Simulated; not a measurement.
# Cd4Sb4Ca2, PBE: a self-consistent calculation at fixed positions

Program: an electronic-structure code (development build), plane waves with its own PAW datasets. The cell is strained, with displaced atoms. It was generated, and needn't be a real material.

## Input

Lengths are in Å, energies in eV and positions fractional. Keys for the starting density, mixing and convergence are left out.

```yaml
crystal:
  lattice:
    - [6.976908, 4.123309, -0.089923]
    - [-2.31085, 4.097698, -0.003381]
    - [2.262319, 4.0633, 7.633194]
  atoms:
    - { symbol: Cd, position: [0.35616, 0.692013, 0.634426] }
    - { symbol: Cd, position: [0.85938, 0.192725, 0.644721] }
    - { symbol: Cd, position: [0.133752, 0.811187, 0.382302] }
    - { symbol: Cd, position: [0.657179, 0.326958, 0.349977] }
    - { symbol: Sb, position: [0.043221, 0.388986, 0.24095] }
    - { symbol: Sb, position: [0.547741, 0.893034, 0.234589] }
    - { symbol: Sb, position: [0.445219, 0.112, 0.769039] }
    - { symbol: Sb, position: [0.952955, 0.630261, 0.755264] }
    - { symbol: Ca, position: [0.989631, 0.018782, 0.002366] }
    - { symbol: Ca, position: [0.500815, 0.502764, 0.99062] }
kpoints:
  mp_grid: { grid: [3, 4, 3], shift: [0.0, 0.5, 0.5] }
magnetization:
  spin_polarized: false
scf:
  occupations: { method: fermi_dirac }
  lower_state_search: "off"
hamiltonian:
  pseudopotentials: { kind: paw }
  xc: pbe
basis:
  ecutwfc: 420
```

## Result

- Free energy: -62594.0345 eV per cell, -6259.4035 eV per atom (its zero depends on the PAW datasets)
- Energy extrapolated to zero smearing: -62594.0320 eV per cell
- Valence electrons: 160
- k-points at the start of the run: 18
- Spin: not polarised

Electrons near each atom are the smooth valence density's integral over a sphere (radii in Å: Cd 1.40, Sb 1.40, Ca 1.40). The spheres may overlap, only waves up to 11 Å⁻¹ are summed, and the values aren't ionic charges.

| Atom | Electrons |
|---|---|
| Cd 1 | 18.69 |
| Cd 2 | 18.73 |
| Cd 3 | 18.70 |
| Cd 4 | 18.71 |
| Sb 5 | 13.19 |
| Sb 6 | 13.20 |
| Sb 7 | 13.19 |
| Sb 8 | 13.25 |
| Ca 9 | 8.38 |
| Ca 10 | 8.38 |

Long-wave Fourier components of the smooth valence density, as its integral over the cell times exp(-iG·r), in electrons:

| h k l | d, Å | Re | Im |
|---|---|---|---|
| 0 0 1 | 7.678 | -26.7 | 1.34 |
| 1 0 0 | 7.232 | 2.71 | 1.77 |
| 1 0 1 | 7.101 | -0.59 | 2.42 |
| 0 1 0 | 4.499 | -0.47 | 0.66 |
| 0 1 1 | 4.496 | -0.72 | -2.16 |
| 1 0 -1 | 4.371 | -7.05 | 1.91 |
| 1 0 2 | 4.285 | 1.42 | -5.94 |
| 1 1 1 | 4.104 | -34.5 | 1.95 |
| 2 0 1 | 4.051 | -45.3 | 1.78 |
| 1 -1 0 | 4.032 | -39.7 | -0.70 |
| 0 0 2 | 3.839 | -37.7 | 0.33 |
| 1 1 0 | 3.638 | 32.9 | -2.43 |
| 2 0 0 | 3.616 | 32.3 | 2.50 |
| 1 1 2 | 3.601 | 22.9 | 1.34 |

This state isn't known to be the ground state.
